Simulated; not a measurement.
# CuSmO2, r2SCAN with spin-orbit coupling: a self-consistent calculation at fixed positions

Program: an electronic-structure code (development build), plane waves with its own PAW datasets. The cell is strained, with displaced atoms. It was generated, and needn't be a real material.

## Input

Lengths are in Å, energies in eV and positions fractional. Keys for the starting density, mixing and convergence are left out.

```yaml
crystal:
  lattice:
    - [1.788339, 3.098732, -0.111942]
    - [-1.835925, 3.126206, -0.04819]
    - [-0.083308, -2.218795, 5.815927]
  atoms:
    - { symbol: Cu, position: [0.02325, 0.994012, 0.99654], spin: 1, spin_axis: [-0.87778, -0.47598, -0.05435] }
    - { symbol: Sm, position: [0.542791, 0.481043, 0.487721], spin: 5, spin_axis: [-0.87778, -0.47598, -0.05435] }
    - { symbol: O, position: [0.108823, 0.103183, 0.31739] }
    - { symbol: O, position: [0.842583, 0.918677, 0.664981] }
kpoints:
  mp_grid: { grid: [6, 6, 3], shift: [0.5, 0.5, 0.0] }
magnetization:
  noncollinear: true
  spin_orbit: true
scf:
  occupations: { method: fermi_dirac }
hamiltonian:
  pseudopotentials: { kind: paw_fr }
  xc: r2scan
basis:
  ecutwfc: 500
```

## Result

- Free energy: -16011.3027 eV per cell, -4002.8257 eV per atom (its zero depends on the PAW datasets)
- Energy extrapolated to zero smearing: -16011.2989 eV per cell
- Valence electrons: 47
- k-points at the start of the run: 108
- Spin: spinor wavefunctions
- Total spin moment of the cell: about (-4.4, -2.4, -0.3) μB

Electrons near each atom are the smooth valence density's integral over a sphere (radii in Å: Cu 1.40, Sm 1.40, O 0.95). The spheres may overlap, only waves up to 11 Å⁻¹ are summed, and the values aren't ionic charges. The spin moments are the program's own, under a smooth weight round each atom that overlaps its neighbours', so an atom can show some of a neighbour's spin and they needn't add up to the total.

| Atom | Electrons | Spin moment (x, y, z), μB |
|---|---|---|
| Cu 1 | 18.75 | 0.02, 0.01, 0.00 |
| Sm 2 | 13.85 | -4.21, -2.29, -0.26 |
| O 3 | 5.77 | -0.07, -0.04, 0.00 |
| O 4 | 5.75 | -0.08, -0.05, -0.01 |

Long-wave Fourier components of the smooth valence density, as its integral over the cell times exp(-iG·r), in electrons:

| h k l | d, Å | Re | Im |
|---|---|---|---|
| 0 0 1 | 5.754 | -0.75 | -0.91 |
| 0 1 0 | 3.104 | 13.6 | -1.05 |
| 1 1 -1 | 3.088 | 13.4 | 0.31 |
| 1 0 0 | 3.029 | 12.1 | 1.13 |
| 1 0 -1 | 2.977 | 25.5 | -5.02 |
| 0 1 -1 | 2.957 | 23.9 | 0.47 |
| 1 1 0 | 2.879 | 23.8 | -2.66 |
| 0 0 2 | 2.877 | 17.5 | 1.35 |
| 1 1 -2 | 2.586 | 13.2 | -4.08 |
| 0 1 1 | 2.552 | 13.6 | 2.32 |
| 1 0 1 | 2.458 | 12.5 | -4.52 |
| 1 0 -2 | 2.377 | -0.92 | -0.01 |
| 0 1 -2 | 2.322 | -0.49 | 1.39 |
| 1 1 1 | 2.254 | -0.43 | -1.59 |

This state isn't known to be the ground state. An open f shell has many self-consistent states, and a run often ends in a higher one.
